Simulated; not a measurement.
# Ru3TmB2, r2SCAN: a self-consistent calculation at fixed positions

Program: an electronic-structure code (development build), plane waves with its own PAW datasets. The cell matches entry 1510823 of the Crystallography Open Database, at 0.983 times its volume per atom.

## Input

Lengths are in Å, energies in eV and positions fractional. Keys for the starting density, mixing and convergence are left out.

```yaml
crystal:
  lattice:
    - [5.42971033, 0.0, 0.0]
    - [-2.71485517, 4.70226238, 0.0]
    - [0.0, 0.0, 2.99474227]
  atoms:
    - { symbol: Ru, position: [0.5, 0.0, 0.5] }
    - { symbol: Ru, position: [0.5, 0.5, 0.5] }
    - { symbol: Ru, position: [0.0, 0.5, 0.5] }
    - { symbol: Tm, position: [0.0, 0.0, 0.0] }
    - { symbol: B, position: [0.3333, 0.6667, 0.0] }
    - { symbol: B, position: [0.6666, 0.3333, 0.0] }
kpoints:
  mp_grid: { grid: [4, 4, 6], shift: [0.0, 0.0, 0.0] }
magnetization:
  spin_polarized: true
scf:
  occupations: { method: fermi_dirac }
hamiltonian:
  pseudopotentials: { kind: paw }
  xc: r2scan
basis:
  ecutwfc: 500
```

## Result

- Free energy: -30910.9954 eV per cell, -5151.8326 eV per atom (its zero depends on the PAW datasets)
- Energy extrapolated to zero smearing: -30910.9164 eV per cell
- Valence electrons: 77
- k-points at the start of the run: 52 (the crystal's symmetry wasn't imposed)
- Spin: collinear
- Total spin moment of the cell: about 1.7 μB

Electrons near each atom are the smooth valence density's integral over a sphere (radii in Å: Ru 1.40, Tm 1.40, B 1.15). The spheres may overlap, only waves up to 11 Å⁻¹ are summed, and the values aren't ionic charges. The spin moments are the program's own, from other spheres that don't overlap.

| Atom | Electrons | Spin moment, μB |
|---|---|---|
| Ru 1 | 15.64 | -0.01 |
| Ru 2 | 15.64 | -0.01 |
| Ru 3 | 15.64 | -0.02 |
| Tm 4 | 20.89 | 1.76 |
| B 5 | 3.22 | 0.00 |
| B 6 | 3.22 | 0.00 |

Long-wave Fourier components of the smooth valence density, as its integral over the cell times exp(-iG·r), in electrons:

| h k l | d, Å | Re | Im |
|---|---|---|---|
| 1 -1 0 | 4.702 | 4.08 | 0.00 |
| 1 0 0 | 4.702 | 4.08 | 0.00 |
| 0 1 0 | 4.702 | 4.09 | 0.00 |
| 0 0 1 | 2.995 | -10.6 | 0.00 |
| 2 -1 0 | 2.715 | 8.08 | 0.00 |
| 1 -2 0 | 2.715 | 8.09 | 0.00 |
| 1 1 0 | 2.715 | 8.08 | 0.00 |
| 1 -1 1 | 2.526 | 21.0 | 0.00 |
| 1 -1 -1 | 2.526 | 21.0 | 0.00 |
| 1 0 1 | 2.526 | 21.0 | 0.00 |
| 1 0 -1 | 2.526 | 21.0 | 0.00 |
| 0 1 1 | 2.526 | 21.0 | 0.00 |
| 0 1 -1 | 2.526 | 21.0 | 0.00 |
| 2 -2 0 | 2.351 | 34.4 | 0.00 |

This state isn't known to be the ground state. An open f shell has many self-consistent states, and a run often ends in a higher one.
